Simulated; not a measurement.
# AsNa, a composed functional: a self-consistent calculation at fixed positions

Program: an electronic-structure code (development build), plane waves with its own PAW datasets. The system is an isolated atom, molecule or cluster in a periodic box.

## Input

Lengths are in Å, energies in eV and positions fractional. Keys for the starting density, mixing and convergence are left out.

```yaml
crystal:
  lattice:
    - [12.913671, 0.0, 0.0]
    - [0.0, 12.518182, 0.0]
    - [0.0, 0.0, 13.058985]
  atoms:
    - { symbol: As, position: [0.293085, 0.72661, 0.814378] }
    - { symbol: Na, position: [0.187448, 0.660349, 0.997091] }
kpoints:
  mp_grid: { grid: [1, 1, 1], shift: [0.0, 0.0, 0.0] }
magnetization:
  spin_polarized: false
scf:
  occupations: { method: fermi_dirac, width: 0.0138 }
  lower_state_search: "off"
hamiltonian:
  pseudopotentials: { kind: paw }
  xc: { exchange: slater, correlation: lda }
basis:
  ecutwfc: 420
```

## Result

- Free energy: -6236.0465 eV per cell, -3118.0232 eV per atom (its zero depends on the PAW datasets)
- Energy extrapolated to zero smearing: -6236.0273 eV per cell
- Valence electrons: 24
- k-points at the start of the run: 1
- Spin: not polarised

Electrons near each atom are the smooth valence density's integral over a sphere (radii in Å: As 1.40, Na 1.40). The spheres may overlap, only waves up to 11 Å⁻¹ are summed, and the values aren't ionic charges.

| Atom | Electrons |
|---|---|
| As 1 | 13.59 |
| Na 2 | 8.19 |

Long-wave Fourier components of the smooth valence density, as its integral over the cell times exp(-iG·r), in electrons:

| h k l | d, Å | Re | Im |
|---|---|---|---|
| 0 0 1 | 13.059 | 14.3 | 14.0 |
| 1 0 0 | 12.914 | -0.82 | -22.2 |
| 0 1 0 | 12.518 | -6.65 | 21.9 |
| 1 0 1 | 9.182 | 14.7 | -16.6 |
| 1 0 -1 | 9.182 | -11.5 | -9.73 |
| 0 1 1 | 9.037 | -18.6 | 10.6 |
| 0 1 -1 | 9.037 | 8.14 | 14.7 |
| 1 1 0 | 8.988 | 19.2 | 4.93 |
| 1 -1 0 | 8.988 | -21.4 | 7.29 |
| 1 1 1 | 7.404 | 11.7 | 18.9 |
| 1 1 -1 | 7.404 | 8.89 | -7.03 |
| 1 -1 1 | 7.404 | -18.4 | -8.41 |
| 1 -1 -1 | 7.404 | -7.80 | 15.7 |
| 0 0 2 | 6.529 | -1.42 | 10.4 |

This state isn't known to be the ground state.
